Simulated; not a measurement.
# HoTl3, r2SCAN: a self-consistent calculation at fixed positions

Program: an electronic-structure code (development build), plane waves with its own PAW datasets. The cell is strained, with displaced atoms. It was generated, and needn't be a real material.

## Input

Lengths are in Å, energies in eV and positions fractional. Keys for the starting density, mixing and convergence are left out.

```yaml
crystal:
  lattice:
    - [4.568379, -0.00697, -0.074721]
    - [-0.00697, 4.587025, -0.017406]
    - [-0.074721, -0.017406, 4.687725]
  atoms:
    - { symbol: Ho, position: [0.987293, 0.026533, 0.982168] }
    - { symbol: Tl, position: [0.98338, 0.506065, 0.464062] }
    - { symbol: Tl, position: [0.521403, 0.968214, 0.502991] }
    - { symbol: Tl, position: [0.495267, 0.490114, 0.986832] }
kpoints:
  mp_grid: { grid: [4, 4, 4], shift: [0.0, 0.5, 0.0] }
magnetization:
  spin_polarized: false
scf:
  occupations: { method: gaussian, width: 0.0368 }
  lower_state_search: standard
hamiltonian:
  pseudopotentials: { kind: paw }
  xc: r2scan
basis:
  ecutwfc: 500
```

## Result

- Free energy: -45704.4178 eV per cell, -11426.1044 eV per atom (its zero depends on the PAW datasets)
- Energy extrapolated to zero smearing: -45704.4025 eV per cell
- Valence electrons: 60
- k-points at the start of the run: 32
- Spin: not polarised

Electrons near each atom are the smooth valence density's integral over a sphere (radii in Å: Ho 1.40, Tl 1.40). The spheres may overlap, only waves up to 11 Å⁻¹ are summed, and the values aren't ionic charges.

| Atom | Electrons |
|---|---|
| Ho 1 | 18.93 |
| Tl 2 | 11.41 |
| Tl 3 | 11.41 |
| Tl 4 | 11.42 |

Long-wave Fourier components of the smooth valence density, as its integral over the cell times exp(-iG·r), in electrons:

| h k l | d, Å | Re | Im |
|---|---|---|---|
| 0 0 1 | 4.686 | 7.35 | 0.71 |
| 0 1 0 | 4.587 | 6.79 | -1.14 |
| 1 0 0 | 4.567 | 7.19 | 3.36 |
| 1 0 -1 | 3.325 | 6.74 | 0.01 |
| 0 1 -1 | 3.290 | 6.06 | -7.43 |
| 0 1 1 | 3.265 | 6.72 | -1.83 |
| 1 -1 0 | 3.241 | 6.71 | 4.65 |
| 1 1 0 | 3.231 | 6.60 | -1.51 |
| 1 0 1 | 3.219 | 6.74 | -1.69 |
| 1 1 -1 | 2.696 | 30.4 | -2.87 |
| 1 -1 -1 | 2.688 | 30.2 | -1.42 |
| 1 -1 1 | 2.644 | 28.6 | 4.70 |
| 1 1 1 | 2.626 | 29.5 | 3.30 |
| 0 0 2 | 2.343 | 25.3 | 5.28 |

This state isn't known to be the ground state.
